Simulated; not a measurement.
# CoC2N2S2, r2SCAN: a self-consistent calculation at fixed positions

Program: an electronic-structure code (development build), plane waves with its own PAW datasets. The cell is a known structure type with other elements put in, at an estimated volume. It was generated, and needn't be a real material.

## Input

Lengths are in Å, energies in eV and positions fractional. Keys for the starting density, mixing and convergence are left out.

```yaml
crystal:
  lattice:
    - [0.0, 3.75917812, 0.0]
    - [5.33939853, -1.87958855, 0.0]
    - [1.60769678, 0.0, -5.98411438]
  atoms:
    - { symbol: Co, position: [0.0, 0.0, 0.0] }
    - { symbol: C, position: [0.75861, 0.51722, 0.778] }
    - { symbol: C, position: [0.24139, 0.48278, 0.222] }
    - { symbol: "N", position: [0.85963, 0.71926, 0.82342] }
    - { symbol: "N", position: [0.14037, 0.28074, 0.17658] }
    - { symbol: S, position: [0.6103, 0.2206, 0.7332] }
    - { symbol: S, position: [0.3897, 0.7794, 0.2668] }
kpoints:
  mp_grid: { grid: [5, 4, 3], shift: [0.0, 0.0, 0.0] }
magnetization:
  spin_polarized: false
scf:
  occupations: { method: fermi_dirac, width: 0.0122 }
  lower_state_search: "off"
hamiltonian:
  pseudopotentials: { kind: paw }
  xc: r2scan
basis:
  ecutwfc: 500
```

## Result

- Free energy: -8213.8178 eV per cell, -1173.4025 eV per atom (its zero depends on the PAW datasets)
- Energy extrapolated to zero smearing: -8213.8158 eV per cell
- Valence electrons: 47
- k-points at the start of the run: 31
- Spin: not polarised

Electrons near each atom are the smooth valence density's integral over a sphere (radii in Å: Co 1.39, C 1.06, N 1.02, S 1.32). The spheres may overlap, only waves up to 11 Å⁻¹ are summed, and the values aren't ionic charges.

| Atom | Electrons |
|---|---|
| Co 1 | 16.34 |
| C 2 | 4.73 |
| C 3 | 4.73 |
| N 4 | 5.29 |
| N 5 | 5.29 |
| S 6 | 5.56 |
| S 7 | 5.56 |

Long-wave Fourier components of the smooth valence density, as its integral over the cell times exp(-iG·r), in electrons:

| h k l | d, Å | Re | Im |
|---|---|---|---|
| 0 0 1 | 5.984 | 19.7 | 0.00 |
| 0 1 0 | 5.157 | 8.67 | 0.00 |
| 0 1 1 | 4.531 | 12.6 | 0.00 |
| 1 -1 0 | 3.532 | 13.6 | 0.00 |
| 1 0 0 | 3.532 | 13.6 | 0.00 |
| 0 1 -1 | 3.485 | 12.6 | 0.00 |
| 1 -1 -1 | 3.167 | 2.36 | 0.00 |
| 1 0 1 | 3.167 | 2.36 | 0.00 |
| 0 0 2 | 2.992 | -0.48 | 0.00 |
| 0 1 2 | 2.940 | 10.0 | 0.00 |
| 1 0 -1 | 2.930 | 26.4 | 0.00 |
| 1 -1 1 | 2.930 | 26.4 | 0.00 |
| 0 2 1 | 2.629 | 14.7 | 0.00 |
| 0 2 0 | 2.578 | 5.90 | 0.00 |

This state isn't known to be the ground state.
